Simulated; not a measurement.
# Bi7Ti4, PBEsol: a self-consistent calculation at fixed positions

Program: an electronic-structure code (development build), plane waves with its own PAW datasets. The cell is a crystal's, with a point defect. It was generated, and needn't be a real material.

## Input

Lengths are in Å, energies in eV and positions fractional. Keys for the starting density, mixing and convergence are left out.

```yaml
crystal:
  lattice:
    - [-5.72359, -0.012795, -0.022647]
    - [2.900071, 0.000669, 9.664598]
    - [2.873241, 5.129833, 0.008291]
  atoms:
    - { symbol: Bi, position: [0.064525, 0.061333, 0.267752] }
    - { symbol: Bi, position: [0.192455, 0.397034, 0.157657] }
    - { symbol: Bi, position: [0.953174, 0.89784, 0.762121] }
    - { symbol: Bi, position: [0.817726, 0.578971, 0.781859] }
    - { symbol: Bi, position: [0.416647, 0.230308, 0.91526] }
    - { symbol: Bi, position: [0.846208, 0.236701, 0.669685] }
    - { symbol: Bi, position: [0.531652, 0.735793, 0.072374] }
    - { symbol: Ti, position: [0.500831, 0.98, 0.250053] }
    - { symbol: Ti, position: [0.745251, 0.508838, 0.232457] }
    - { symbol: Ti, position: [0.469638, 0.99798, 0.742193] }
    - { symbol: Ti, position: [0.275514, 0.508242, 0.771676] }
kpoints:
  mp_grid: { grid: [4, 2, 4], shift: [0.5, 0.5, 0.0] }
magnetization:
  spin_polarized: false
scf:
  occupations: { method: gaussian, width: 0.2951 }
  lower_state_search: "off"
hamiltonian:
  pseudopotentials: { kind: paw }
  xc: pbesol
basis:
  ecutwfc: 420
```

## Result

- Free energy: -95587.8398 eV per cell, -8689.8036 eV per atom (its zero depends on the PAW datasets)
- Energy extrapolated to zero smearing: -95587.6275 eV per cell
- Valence electrons: 153
- k-points at the start of the run: 16
- Spin: not polarised

Electrons near each atom are the smooth valence density's integral over a sphere (radii in Å: Bi 1.40, Ti 1.40). The spheres may overlap, only waves up to 11 Å⁻¹ are summed, and the values aren't ionic charges.

| Atom | Electrons |
|---|---|
| Bi 1 | 12.94 |
| Bi 2 | 13.04 |
| Bi 3 | 12.92 |
| Bi 4 | 12.96 |
| Bi 5 | 12.99 |
| Bi 6 | 12.97 |
| Bi 7 | 13.02 |
| Ti 8 | 10.78 |
| Ti 9 | 10.82 |
| Ti 10 | 10.88 |
| Ti 11 | 11.02 |

Long-wave Fourier components of the smooth valence density, as the integral over the cell of the density times exp(-iG·r), in electrons:

| h k l | d, Å | Re | Im |
|---|---|---|---|
| 0 1 0 | 9.653 | 2.28 | -9.69 |
| 0 0 1 | 5.123 | 25.3 | 12.7 |
| 1 -1 -1 | 4.854 | 1.45 | 10.3 |
| 1 0 -1 | 4.839 | -8.41 | -16.8 |
| 1 -1 0 | 4.838 | 7.86 | 2.65 |
| 0 2 0 | 4.827 | 25.3 | -1.76 |
| 1 0 0 | 4.820 | -5.48 | 2.75 |
| 0 1 -1 | 4.528 | -9.87 | 5.73 |
| 0 1 1 | 4.523 | -10.5 | 2.79 |
| 1 -2 -1 | 3.964 | -8.64 | 6.81 |
| 1 -2 0 | 3.956 | -5.44 | -9.95 |
| 1 1 -1 | 3.939 | 8.95 | -1.54 |
| 1 1 0 | 3.928 | -17.5 | -9.76 |
| 0 2 -1 | 3.515 | -11.2 | 11.1 |

This state isn't known to be the ground state.
